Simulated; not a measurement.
# FeF6Rb2Na, PBE +U: a self-consistent calculation at fixed positions

Program: an electronic-structure code (development build), plane waves with its own PAW datasets. The cell is a known structure type with other elements put in, then strained and with its atoms displaced. It was generated, and needn't be a real material.

## Input

Lengths are in Å, energies in eV and positions fractional. Keys for the starting density, mixing and convergence are left out.

```yaml
crystal:
  lattice:
    - [0.088807, 4.330324, 4.280524]
    - [4.190426, 0.070772, 4.298559]
    - [4.321587, 4.479521, -0.06039]
  atoms:
    - { symbol: Fe, position: [0.951017, 0.005021, 0.012097] }
    - { symbol: F, position: [0.781142, 0.192887, 0.227345] }
    - { symbol: F, position: [0.17071, 0.802804, 0.278363] }
    - { symbol: F, position: [0.204276, 0.737363, 0.833458] }
    - { symbol: F, position: [0.741546, 0.243903, 0.788754] }
    - { symbol: F, position: [0.179062, 0.26376, 0.809529] }
    - { symbol: F, position: [0.836005, 0.770168, 0.183971] }
    - { symbol: Rb, position: [0.219841, 0.178678, 0.332587] }
    - { symbol: Rb, position: [0.706425, 0.820619, 0.720717] }
    - { symbol: Na, position: [0.494833, 0.533318, 0.493807] }
kpoints:
  mp_grid: { grid: [4, 4, 4], shift: [0.5, 0.0, 0.5] }
magnetization:
  spin_polarized: true
scf:
  occupations: { method: cold, width: 0.1741 }
hamiltonian:
  pseudopotentials: { kind: paw }
  xc: pbe
  hubbard:
    projectors: all-electron-ortho-atomic
    sites: [{ species: Fe, l: d, u_eff: 3.16 }]
    double_counting: amf
basis:
  ecutwfc: 420
```

## Result

- Free energy: -17359.5532 eV per cell, -1735.9553 eV per atom (its zero depends on the PAW datasets)
- Energy extrapolated to zero smearing: -17359.5532 eV per cell
- Valence electrons: 85
- k-points at the start of the run: 32
- Spin: collinear
- Total spin moment of the cell: about 1.0 μB

Electrons near each atom are the smooth valence density's integral over a sphere (radii in Å: Fe 1.40, F 0.96, Rb 1.40, Na 1.40). The spheres may overlap, only waves up to 11 Å⁻¹ are summed, and the values aren't ionic charges. The spin moments are the program's own, from other spheres that don't overlap.

| Atom | Electrons | Spin moment, μB |
|---|---|---|
| Fe 1 | 17.92 | 0.70 |
| F 2 | 6.79 | 0.03 |
| F 3 | 6.70 | -0.02 |
| F 4 | 6.72 | 0.01 |
| F 5 | 6.72 | 0.01 |
| F 6 | 6.67 | 0.01 |
| F 7 | 6.94 | 0.05 |
| Rb 8 | 7.47 | 0.00 |
| Rb 9 | 7.48 | 0.00 |
| Na 10 | 8.25 | 0.00 |

Eigenvalues of the Hubbard occupation matrices (spin up; spin down):

- Fe 1 3d: 0.20 0.29 0.99 0.99 1.00; 0.12 0.20 0.29 0.99 0.99

Long-wave Fourier components of the smooth valence density, as its integral over the cell times exp(-iG·r), in electrons:

| h k l | d, Å | Re | Im |
|---|---|---|---|
| 0 0 1 | 5.094 | 11.1 | -1.24 |
| 1 1 1 | 5.001 | 10.4 | 3.48 |
| 0 1 0 | 4.890 | 15.9 | 1.15 |
| 1 0 0 | 4.865 | 16.7 | 4.11 |
| 1 0 1 | 4.365 | 22.0 | -0.11 |
| 1 1 0 | 4.319 | 23.1 | 6.35 |
| 0 1 1 | 4.207 | 20.9 | -6.49 |
| 1 1 2 | 3.110 | 16.8 | 3.04 |
| 0 1 -1 | 3.098 | 12.8 | 4.83 |
| 2 1 1 | 3.043 | 16.2 | 8.21 |
| 1 0 -1 | 3.028 | 18.1 | 10.7 |
| 1 2 1 | 3.000 | 14.9 | -2.74 |
| 1 -1 0 | 2.955 | 14.4 | 5.16 |
| 1 0 2 | 2.675 | 13.0 | -0.54 |

This state isn't known to be the ground state.
